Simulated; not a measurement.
# Zr8C4S4, PBE: a self-consistent calculation at fixed positions

Program: an electronic-structure code (development build), plane waves with its own PAW datasets. The cell is a slab in vacuum. It was generated, and needn't be a real material.

## Input

Lengths are in Å, energies in eV and positions fractional. Keys for the starting density, mixing and convergence are left out.

```yaml
crystal:
  lattice:
    - [3.322432, 0.0, 0.0]
    - [1.65729, 12.197576, 0.0]
    - [0.0, 0.0, 22.10653158]
  atoms:
    - { symbol: Zr, position: [0.753842, 0.153904, 0.48858866] }
    - { symbol: Zr, position: [0.228684, 0.20908, 0.61549825] }
    - { symbol: Zr, position: [0.027917, 0.640611, 0.46814566] }
    - { symbol: Zr, position: [0.486838, 0.698028, 0.59356413] }
    - { symbol: Zr, position: [0.622737, 0.435009, 0.45049452] }
    - { symbol: Zr, position: [0.091461, 0.492268, 0.5767549] }
    - { symbol: Zr, position: [0.863171, 0.925693, 0.43009512] }
    - { symbol: Zr, position: [0.34013, 0.981631, 0.55438338] }
    - { symbol: C, position: [0.322754, 0.041586, 0.45911248] }
    - { symbol: C, position: [0.78303, 0.097744, 0.5837938] }
    - { symbol: C, position: [0.075348, 0.510646, 0.39538469] }
    - { symbol: C, position: [0.55859, 0.566602, 0.52266669] }
    - { symbol: S, position: [0.710038, 0.252663, 0.38450175] }
    - { symbol: S, position: [0.174372, 0.311546, 0.512865] }
    - { symbol: S, position: [0.464028, 0.763932, 0.40396366] }
    - { symbol: S, position: [0.931737, 0.819206, 0.53507288] }
kpoints:
  mp_grid: { grid: [6, 2, 1], shift: [0.5, 0.0, 0.0] }
magnetization:
  spin_polarized: false
scf:
  occupations: { method: fermi_dirac }
  lower_state_search: "off"
hamiltonian:
  pseudopotentials: { kind: paw }
  xc: pbe
efield:
  axis: 3
  dipole_correction: true
  amplitude: 0.002
basis:
  ecutwfc: 420
```

## Result

- Free energy: -38089.0932 eV per cell, -2380.5683 eV per atom (its zero depends on the PAW datasets)
- Energy extrapolated to zero smearing: -38088.8605 eV per cell
- Valence electrons: 136
- k-points at the start of the run: 6
- Spin: not polarised

Electrons near each atom are the smooth valence density's integral over a sphere (radii in Å: Zr 1.40, C 1.06, S 1.32). The spheres may overlap, only waves up to 11 Å⁻¹ are summed, and the values aren't ionic charges.

| Atom | Electrons |
|---|---|
| Zr 1 | 10.42 |
| Zr 2 | 10.10 |
| Zr 3 | 10.39 |
| Zr 4 | 10.17 |
| Zr 5 | 10.33 |
| Zr 6 | 10.22 |
| Zr 7 | 10.12 |
| Zr 8 | 10.36 |
| C 9 | 3.89 |
| C 10 | 3.87 |
| C 11 | 3.50 |
| C 12 | 4.03 |
| S 13 | 5.12 |
| S 14 | 5.65 |
| S 15 | 5.41 |
| S 16 | 5.64 |

Long-wave Fourier components of the smooth valence density, as the integral over the cell of the density times exp(-iG·r), in electrons:

| h k l | d, Å | Re | Im |
|---|---|---|---|
| 0 0 1 | 22.107 | -121 | 5.51 |
| 0 1 0 | 12.198 | -1.94 | -1.04 |
| 0 0 2 | 11.053 | 82.0 | -7.86 |
| 0 1 1 | 10.680 | 3.83 | 0.88 |
| 0 1 -1 | 10.680 | -1.03 | -1.06 |
| 0 1 2 | 8.191 | -3.45 | 0.67 |
| 0 1 -2 | 8.191 | 3.17 | 3.78 |
| 0 0 3 | 7.369 | -36.1 | 5.89 |
| 0 1 3 | 6.307 | 0.97 | -1.12 |
| 0 1 -3 | 6.307 | -3.16 | -4.41 |
| 0 2 0 | 6.099 | 4.03 | -11.8 |
| 0 2 1 | 5.879 | 2.85 | 7.47 |
| 0 2 -1 | 5.879 | -15.0 | 13.0 |
| 0 0 4 | 5.527 | -0.75 | -0.69 |

This state isn't known to be the ground state.
